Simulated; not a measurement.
# I2O2Cl2, PBEsol with spin-orbit coupling: a self-consistent calculation at fixed positions

Program: an electronic-structure code (development build), plane waves with its own PAW datasets. The cell matches entry 9009192 of the Crystallography Open Database, at 0.997 times its volume per atom.

## Input

Lengths are in Å, energies in eV and positions fractional. Keys for the starting density, mixing and convergence are left out.

```yaml
crystal:
  lattice:
    - [4.060652, 0.0, 0.0]
    - [0.0, 3.519231, 0.0]
    - [0.0, 0.0, 8.071356]
  atoms:
    - { symbol: I, position: [0.0, 0.5, 0.121] }
    - { symbol: I, position: [0.5, 0.0, 0.879] }
    - { symbol: O, position: [0.0, 0.0, 0.97] }
    - { symbol: O, position: [0.5, 0.5, 0.03] }
    - { symbol: Cl, position: [0.0, 0.0, 0.345] }
    - { symbol: Cl, position: [0.5, 0.5, 0.655] }
kpoints:
  mp_grid: { grid: [5, 5, 3], shift: [0.0, 0.5, 0.0] }
magnetization:
  noncollinear: true
  spin_orbit: true
scf:
  occupations: { method: cold, width: 0.1174 }
hamiltonian:
  pseudopotentials: { kind: paw_fr }
  xc: pbesol
basis:
  ecutwfc: 420
```

## Result

- Free energy: -18104.1637 eV per cell, -3017.3606 eV per atom (its zero depends on the PAW datasets)
- Energy extrapolated to zero smearing: -18104.1616 eV per cell
- Valence electrons: 60
- k-points at the start of the run: 18
- Spin: spinor wavefunctions, with every site's spin moment under 0.01 μB

Electrons near each atom are the smooth valence density's integral over a sphere (radii in Å: I 1.40, O 0.95, Cl 1.28). The spheres may overlap, only waves up to 11 Å⁻¹ are summed, and the values aren't ionic charges.

| Atom | Electrons |
|---|---|
| I 1 | 15.30 |
| I 2 | 15.30 |
| O 3 | 5.73 |
| O 4 | 5.73 |
| Cl 5 | 6.23 |
| Cl 6 | 6.23 |

Long-wave Fourier components of the smooth valence density, as its integral over the cell times exp(-iG·r), in electrons:

| h k l | d, Å | Re | Im |
|---|---|---|---|
| 0 0 1 | 8.071 | 26.5 | 0.00 |
| 0 0 2 | 4.036 | 7.09 | 0.00 |
| 1 0 1 | 3.627 | 0.00 | -21.2 |
| 1 0 -1 | 3.627 | 0.00 | 21.2 |
| 0 1 1 | 3.226 | 0.00 | 9.95 |
| 0 1 -1 | 3.226 | 0.00 | -9.95 |
| 1 0 2 | 2.862 | 0.00 | -10.0 |
| 1 0 -2 | 2.862 | 0.00 | 10.0 |
| 0 0 3 | 2.691 | 0.87 | 0.00 |
| 1 1 0 | 2.659 | -4.23 | 0.00 |
| 1 -1 0 | 2.659 | -4.23 | 0.00 |
| 0 1 2 | 2.652 | 0.00 | 26.2 |
| 0 1 -2 | 2.652 | 0.00 | -26.2 |
| 1 1 1 | 2.526 | -7.66 | 0.00 |

This state isn't known to be the ground state.
